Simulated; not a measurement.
# O8Zr4AuLi, a composed functional: a self-consistent calculation at fixed positions

Program: an electronic-structure code (development build), plane waves with its own PAW datasets. The cell is disordered. It was generated, and needn't be a real material.

## Input

Lengths are in Å, energies in eV and positions fractional. Keys for the starting density, mixing and convergence are left out.

```yaml
crystal:
  lattice:
    - [5.571237, 1.084138, -1.420952]
    - [-1.169783, 4.895998, -0.564616]
    - [-0.290851, 0.813468, 5.357463]
  atoms:
    - { symbol: O, position: [0.698623, 0.606999, 0.845391] }
    - { symbol: O, position: [0.992402, 0.765388, 0.392636] }
    - { symbol: O, position: [0.999446, 0.093146, 0.338425] }
    - { symbol: O, position: [0.821046, 0.09256, 0.570673] }
    - { symbol: Zr, position: [0.413076, 0.807065, 0.481769] }
    - { symbol: Zr, position: [0.609221, 0.183317, 0.1616] }
    - { symbol: Zr, position: [0.117726, 0.395617, 0.642815] }
    - { symbol: Zr, position: [0.182609, 0.882254, 0.926137] }
    - { symbol: Au, position: [0.993659, 0.438723, 0.085254] }
    - { symbol: O, position: [0.452432, 0.545939, 0.916454] }
    - { symbol: O, position: [0.636778, 0.749945, 0.082241] }
    - { symbol: O, position: [0.780868, 0.905998, 0.803282] }
    - { symbol: O, position: [0.775732, 0.630933, 0.515494] }
    - { symbol: Li, position: [0.562597, 0.294144, 0.650532] }
kpoints:
  mp_grid: { grid: [3, 4, 4], shift: [0.5, 0.0, 0.5] }
magnetization:
  spin_polarized: false
scf:
  occupations: { method: gaussian, width: 0.0397 }
  lower_state_search: "off"
hamiltonian:
  pseudopotentials: { kind: paw }
  xc: { exchange: r2scan, correlation: pbe }
basis:
  ecutwfc: 500
```

## Result

- Free energy: -34669.3508 eV per cell, -2476.3822 eV per atom (its zero depends on the PAW datasets)
- Energy extrapolated to zero smearing: -34669.3472 eV per cell
- Valence electrons: 118
- k-points at the start of the run: 24
- Spin: not polarised

Electrons near each atom are the smooth valence density's integral over a sphere (radii in Å: O 0.95, Zr 1.40, Au 1.40, Li 1.40). The spheres may overlap, only waves up to 11 Å⁻¹ are summed, and the values aren't ionic charges.

| Atom | Electrons |
|---|---|
| O 1 | 5.80 |
| O 2 | 5.62 |
| O 3 | 5.69 |
| O 4 | 5.73 |
| Zr 5 | 10.10 |
| Zr 6 | 10.09 |
| Zr 7 | 10.28 |
| Zr 8 | 10.18 |
| Au 9 | 18.25 |
| O 10 | 5.80 |
| O 11 | 5.70 |
| O 12 | 5.70 |
| O 13 | 5.63 |
| Li 14 | 3.59 |

Long-wave Fourier components of the smooth valence density, as its integral over the cell times exp(-iG·r), in electrons:

| h k l | d, Å | Re | Im |
|---|---|---|---|
| 1 0 0 | 5.645 | 14.2 | 11.2 |
| 0 0 1 | 5.230 | 7.27 | 0.62 |
| 0 1 0 | 5.060 | -7.90 | 8.97 |
| 1 0 -1 | 4.466 | -3.28 | 5.15 |
| 1 -1 0 | 3.770 | -6.80 | 9.66 |
| 1 1 0 | 3.765 | -6.77 | -7.67 |
| 0 1 1 | 3.722 | -17.0 | -4.82 |
| 0 1 -1 | 3.557 | -4.58 | 1.10 |
| 1 -1 -1 | 3.416 | -1.13 | -16.9 |
| 1 0 1 | 3.415 | 0.47 | -4.79 |
| 1 1 -1 | 3.284 | -3.41 | -5.62 |
| 1 1 1 | 2.869 | -4.98 | -1.86 |
| 2 0 0 | 2.822 | 9.99 | -7.73 |
| 2 0 -1 | 2.812 | 3.93 | 5.57 |

This state isn't known to be the ground state.
